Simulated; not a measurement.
# O2Na5SNi, PBE +U: a self-consistent calculation at fixed positions

Program: an electronic-structure code (development build), plane waves with its own PAW datasets. The cell is strained, with displaced atoms. It was generated, and needn't be a real material.

## Input

Lengths are in Å, energies in eV and positions fractional. Keys for the starting density, mixing and convergence are left out.

```yaml
crystal:
  lattice:
    - [4.667109, -0.025723, 0.053111]
    - [-0.025723, 4.63458, 0.052462]
    - [0.094371, 0.093217, 8.242083]
  atoms:
    - { symbol: O, position: [0.978541, 0.00607, 0.219649] }
    - { symbol: O, position: [0.009175, 0.01374, 0.779403] }
    - { symbol: Na, position: [0.007073, 0.486806, 0.264458] }
    - { symbol: Na, position: [0.503439, 0.000469, 0.253886] }
    - { symbol: Na, position: [7.8e-05, 0.503725, 0.753048] }
    - { symbol: Na, position: [0.519071, 0.001372, 0.746659] }
    - { symbol: S, position: [0.536108, 0.493625, 0.49214] }
    - { symbol: Na, position: [0.004964, 0.007207, 0.498268] }
    - { symbol: Ni, position: [0.9992, 0.972456, 0.017075], spin: -2.19 }
kpoints:
  mp_grid: { grid: [4, 4, 3], shift: [0.5, 0.5, 0.5] }
magnetization:
  spin_polarized: true
scf:
  occupations: { method: cold, width: 0.0287 }
  lower_state_search: "off"
hamiltonian:
  pseudopotentials: { kind: paw }
  xc: pbe
  hubbard:
    projectors: all-electron-ortho-atomic
    sites: [{ species: Ni, l: d, u_eff: 5.62 }]
basis:
  ecutwfc: 420
```

## Result

- Free energy: -15311.4096 eV per cell, -1701.2677 eV per atom (its zero depends on the PAW datasets)
- Valence electrons: 81
- Spin: collinear
- Total spin moment of the cell: about -1.0 μB

Electrons near each atom are the smooth valence density's integral over a sphere (radii in Å: O 0.95, Na 1.40, S 1.32, Ni 1.38). The spheres may overlap, only waves up to 11 Å⁻¹ are summed, and the values aren't ionic charges. The spin moments are the program's own, from other spheres that don't overlap.

| Atom | Electrons | Spin moment, μB |
|---|---|---|
| O 1 | 5.73 | -0.04 |
| O 2 | 5.60 | -0.02 |
| Na 3 | 8.36 | 0.00 |
| Na 4 | 8.36 | 0.00 |
| Na 5 | 8.34 | 0.00 |
| Na 6 | 8.33 | 0.00 |
| S 7 | 5.23 | 0.00 |
| Na 8 | 8.34 | 0.00 |
| Ni 9 | 18.16 | -0.86 |

Eigenvalues of the Hubbard occupation matrices (spin up; spin down):

- Ni 9 3d: 0.10 0.77 0.99 0.99 0.99; 0.83 0.99 0.99 0.99 1.00

Long-wave Fourier components of the smooth valence density, as its integral over the cell times exp(-iG·r), in electrons:

| h k l | d, Å | Re | Im |
|---|---|---|---|
| 0 0 1 | 8.239 | 4.26 | -2.15 |
| 1 0 0 | 4.666 | 30.2 | 2.04 |
| 0 1 0 | 4.633 | 29.9 | 0.97 |
| 0 0 2 | 4.119 | -13.1 | -1.09 |
| 1 0 1 | 4.101 | 13.6 | -1.89 |
| 0 1 1 | 4.079 | 13.7 | 1.56 |
| 1 0 -1 | 4.021 | 13.4 | 0.81 |
| 0 1 -1 | 4.000 | 13.9 | 4.55 |
| 1 -1 0 | 3.307 | 5.91 | -0.51 |
| 1 1 0 | 3.269 | 5.76 | 2.11 |
| 1 0 2 | 3.124 | 9.13 | -2.17 |
| 0 1 2 | 3.114 | 9.04 | -1.58 |
| 1 1 1 | 3.073 | 6.61 | 1.74 |
| 1 -1 1 | 3.069 | 7.22 | -3.18 |

This state isn't known to be the ground state.
